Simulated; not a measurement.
# SSe3Tl2, PBE: a self-consistent calculation at fixed positions

Program: an electronic-structure code (development build), plane waves with its own PAW datasets. The cell is a crystal's, with a point defect. It was generated, and needn't be a real material.

## Input

Lengths are in Å, energies in eV and positions fractional. Keys for the starting density, mixing and convergence are left out.

```yaml
crystal:
  lattice:
    - [4.137892, -0.003984, 0.005573]
    - [-0.003984, 4.132272, 9.0e-05]
    - [0.011387, 0.000184, 8.416449]
  atoms:
    - { symbol: S, position: [0.019364, 0.003378, 0.97724] }
    - { symbol: Se, position: [0.532047, 0.467239, 0.027989] }
    - { symbol: Se, position: [0.470748, 0.967574, 0.644578] }
    - { symbol: Se, position: [0.005495, 0.49421, 0.373157] }
    - { symbol: Tl, position: [0.517508, 0.990363, 0.265998] }
    - { symbol: Tl, position: [0.972967, 0.497675, 0.725298] }
kpoints:
  mp_grid: { grid: [4, 4, 2], shift: [0.5, 0.5, 0.0] }
magnetization:
  spin_polarized: false
scf:
  occupations: { method: fermi_dirac }
  lower_state_search: "off"
hamiltonian:
  pseudopotentials: { kind: paw }
  xc: pbe
total_charge: 2
basis:
  ecutwfc: 420
```

## Result

- Free energy: -40213.1927 eV per cell, -6702.1988 eV per atom (its zero depends on the PAW datasets)
- Energy extrapolated to zero smearing: -40213.0907 eV per cell
- Valence electrons: 78
- k-points at the start of the run: 16
- Spin: not polarised

Electrons near each atom are the smooth valence density's integral over a sphere (radii in Å: S 1.32, Se 1.40, Tl 1.40). The spheres may overlap, only waves up to 11 Å⁻¹ are summed, and the values aren't ionic charges.

| Atom | Electrons |
|---|---|
| S 1 | 4.80 |
| Se 2 | 14.47 |
| Se 3 | 14.51 |
| Se 4 | 14.51 |
| Tl 5 | 11.04 |
| Tl 6 | 11.02 |

Long-wave Fourier components of the smooth valence density, as its integral over the cell times exp(-iG·r), in electrons:

| h k l | d, Å | Re | Im |
|---|---|---|---|
| 0 0 1 | 8.416 | -2.72 | -0.85 |
| 0 0 2 | 4.208 | -5.35 | -3.89 |
| 1 0 0 | 4.138 | -8.53 | 1.82 |
| 0 1 0 | 4.132 | -8.89 | -0.14 |
| 1 0 1 | 3.717 | -8.48 | 4.13 |
| 1 0 -1 | 3.709 | -11.4 | 2.51 |
| 0 1 1 | 3.709 | -8.72 | 0.39 |
| 0 1 -1 | 3.709 | -4.61 | -7.89 |
| 1 0 2 | 2.954 | -5.43 | 22.1 |
| 0 1 2 | 2.949 | -8.27 | -16.0 |
| 0 1 -2 | 2.948 | -11.5 | 10.2 |
| 1 0 -2 | 2.946 | -4.39 | -21.3 |
| 1 -1 0 | 2.927 | -22.2 | -3.38 |
| 1 1 0 | 2.921 | -20.6 | -5.20 |

This state isn't known to be the ground state.
